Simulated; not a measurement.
# Sb2Au3CuSn, r2SCAN: a self-consistent calculation at fixed positions

Program: an electronic-structure code (development build), plane waves with its own PAW datasets. The cell is a crystal's, with a point defect. It was generated, and needn't be a real material.

## Input

Lengths are in Å, energies in eV and positions fractional. Keys for the starting density, mixing and convergence are left out.

```yaml
crystal:
  lattice:
    - [3.979932, -0.033001, 0.008318]
    - [-2.018545, 3.338655, 0.005843]
    - [-1.972665, 1.161133, 12.35278]
  atoms:
    - { symbol: Sb, position: [0.44017, 0.599091, 0.287021] }
    - { symbol: Sb, position: [0.640258, 0.539973, 0.707038] }
    - { symbol: Au, position: [0.14794, 0.824378, 0.470957] }
    - { symbol: Cu, position: [0.908448, 0.176018, 0.553449] }
    - { symbol: Sn, position: [0.007506, 0.032882, 0.012865] }
    - { symbol: Au, position: [0.330579, 0.705084, 0.856384] }
    - { symbol: Au, position: [0.682449, 0.327822, 0.154097] }
kpoints:
  mp_grid: { grid: [5, 5, 2], shift: [0.0, 0.5, 0.5] }
magnetization:
  spin_polarized: false
scf:
  occupations: { method: fermi_dirac }
  lower_state_search: "off"
hamiltonian:
  pseudopotentials: { kind: paw }
  xc: r2scan
basis:
  ecutwfc: 500
```

## Result

- Free energy: -65157.2788 eV per cell, -9308.1827 eV per atom (its zero depends on the PAW datasets)
- Energy extrapolated to zero smearing: -65157.2151 eV per cell
- Valence electrons: 120
- k-points at the start of the run: 25
- Spin: not polarised

Electrons near each atom are the smooth valence density's integral over a sphere (radii in Å: Sb 1.40, Au 1.40, Cu 1.40, Sn 1.40). The spheres may overlap, only waves up to 11 Å⁻¹ are summed, and the values aren't ionic charges.

| Atom | Electrons |
|---|---|
| Sb 1 | 12.97 |
| Sb 2 | 12.96 |
| Au 3 | 17.89 |
| Cu 4 | 18.64 |
| Sn 5 | 12.16 |
| Au 6 | 17.86 |
| Au 7 | 17.97 |

Long-wave Fourier components of the smooth valence density, as its integral over the cell times exp(-iG·r), in electrons:

| h k l | d, Å | Re | Im |
|---|---|---|---|
| 0 0 1 | 12.353 | -7.65 | 0.87 |
| 0 0 2 | 6.177 | 8.92 | -7.11 |
| 0 0 3 | 4.118 | -23.6 | 7.36 |
| 1 -1 -1 | 3.425 | 11.9 | -3.59 |
| 1 -1 0 | 3.382 | -2.52 | 6.46 |
| 1 0 0 | 3.377 | 2.75 | 1.95 |
| 1 0 -1 | 3.329 | -17.1 | -4.04 |
| 0 1 0 | 3.307 | -5.36 | 4.88 |
| 0 1 1 | 3.273 | -14.0 | 0.47 |
| 1 -1 -2 | 3.224 | 6.37 | 7.18 |
| 1 0 1 | 3.189 | -10.7 | 4.51 |
| 0 1 -1 | 3.121 | 4.00 | -1.84 |
| 1 -1 1 | 3.121 | -6.23 | -0.86 |
| 0 0 4 | 3.088 | 10.1 | -5.70 |

This state isn't known to be the ground state.
